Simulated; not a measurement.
# NaRhRb2F6, r2SCAN +U: a self-consistent calculation at fixed positions

Program: an electronic-structure code (development build), plane waves with its own PAW datasets. The cell matches entry 1539956 of the Crystallography Open Database, at 1.049 times its volume per atom.

## Input

Lengths are in Å, energies in eV and positions fractional. Keys for the starting density, mixing and convergence are left out.

```yaml
crystal:
  lattice:
    - [0.0, 4.314131, 4.314131]
    - [4.314131, 0.0, 4.314131]
    - [4.314131, 4.314131, 0.0]
  atoms:
    - { symbol: Na, position: [0.5, 0.5, 0.5] }
    - { symbol: Rh, position: [0.0, 0.0, 0.0] }
    - { symbol: Rb, position: [0.25, 0.25, 0.25] }
    - { symbol: Rb, position: [0.75, 0.75, 0.75] }
    - { symbol: F, position: [0.766, 0.234, 0.234] }
    - { symbol: F, position: [0.234, 0.766, 0.234] }
    - { symbol: F, position: [0.234, 0.766, 0.766] }
    - { symbol: F, position: [0.766, 0.234, 0.766] }
    - { symbol: F, position: [0.234, 0.234, 0.766] }
    - { symbol: F, position: [0.766, 0.766, 0.234] }
kpoints:
  mp_grid: { grid: [4, 4, 4], shift: [0.0, 0.0, 0.0] }
magnetization:
  spin_polarized: true
scf:
  occupations: { method: cold, width: 0.0277 }
hamiltonian:
  pseudopotentials: { kind: paw }
  xc: r2scan
  hubbard:
    projectors: all-electron-ortho-atomic
    sites: [{ species: Rh, l: d, u_eff: 1.75 }]
    double_counting: amf
basis:
  ecutwfc: 500
```

## Result

- Free energy: -19328.4826 eV per cell, -1932.8483 eV per atom (its zero depends on the PAW datasets)
- Energy extrapolated to zero smearing: -19328.4826 eV per cell
- Valence electrons: 86
- k-points at the start of the run: 8
- Spin: collinear, with every site's spin moment under 0.01 μB

Electrons near each atom are the smooth valence density's integral over a sphere (radii in Å: Na 1.40, Rh 1.40, Rb 1.40, F 0.96). The spheres may overlap, only waves up to 11 Å⁻¹ are summed, and the values aren't ionic charges.

| Atom | Electrons |
|---|---|
| Na 1 | 8.38 |
| Rh 2 | 16.34 |
| Rb 3 | 7.46 |
| Rb 4 | 7.46 |
| F 5 | 6.73 |
| F 6 | 6.73 |
| F 7 | 6.73 |
| F 8 | 6.73 |
| F 9 | 6.73 |
| F 10 | 6.73 |

Eigenvalues of the Hubbard occupation matrices (spin up; spin down):

- Rh 2 4d: 0.30 0.30 0.99 0.99 0.99; 0.30 0.30 0.99 0.99 0.99

Long-wave Fourier components of the smooth valence density, as its integral over the cell times exp(-iG·r), in electrons:

| h k l | d, Å | Re | Im |
|---|---|---|---|
| 0 0 1 | 4.981 | 9.99 | 0.00 |
| 0 1 0 | 4.981 | 9.99 | 0.00 |
| 1 0 0 | 4.981 | 9.99 | 0.00 |
| 1 1 1 | 4.981 | 9.99 | 0.00 |
| 0 1 1 | 4.314 | 21.6 | 0.00 |
| 1 0 1 | 4.314 | 21.6 | 0.00 |
| 1 1 0 | 4.314 | 21.6 | 0.00 |
| 0 1 -1 | 3.051 | 15.1 | 0.00 |
| 1 0 -1 | 3.051 | 15.1 | 0.00 |
| 1 1 2 | 3.051 | 15.1 | 0.00 |
| 1 2 1 | 3.051 | 15.1 | 0.00 |
| 1 -1 0 | 3.051 | 15.1 | 0.00 |
| 2 1 1 | 3.051 | 15.1 | 0.00 |
| 0 1 2 | 2.602 | 2.00 | 0.00 |

This state isn't known to be the ground state.
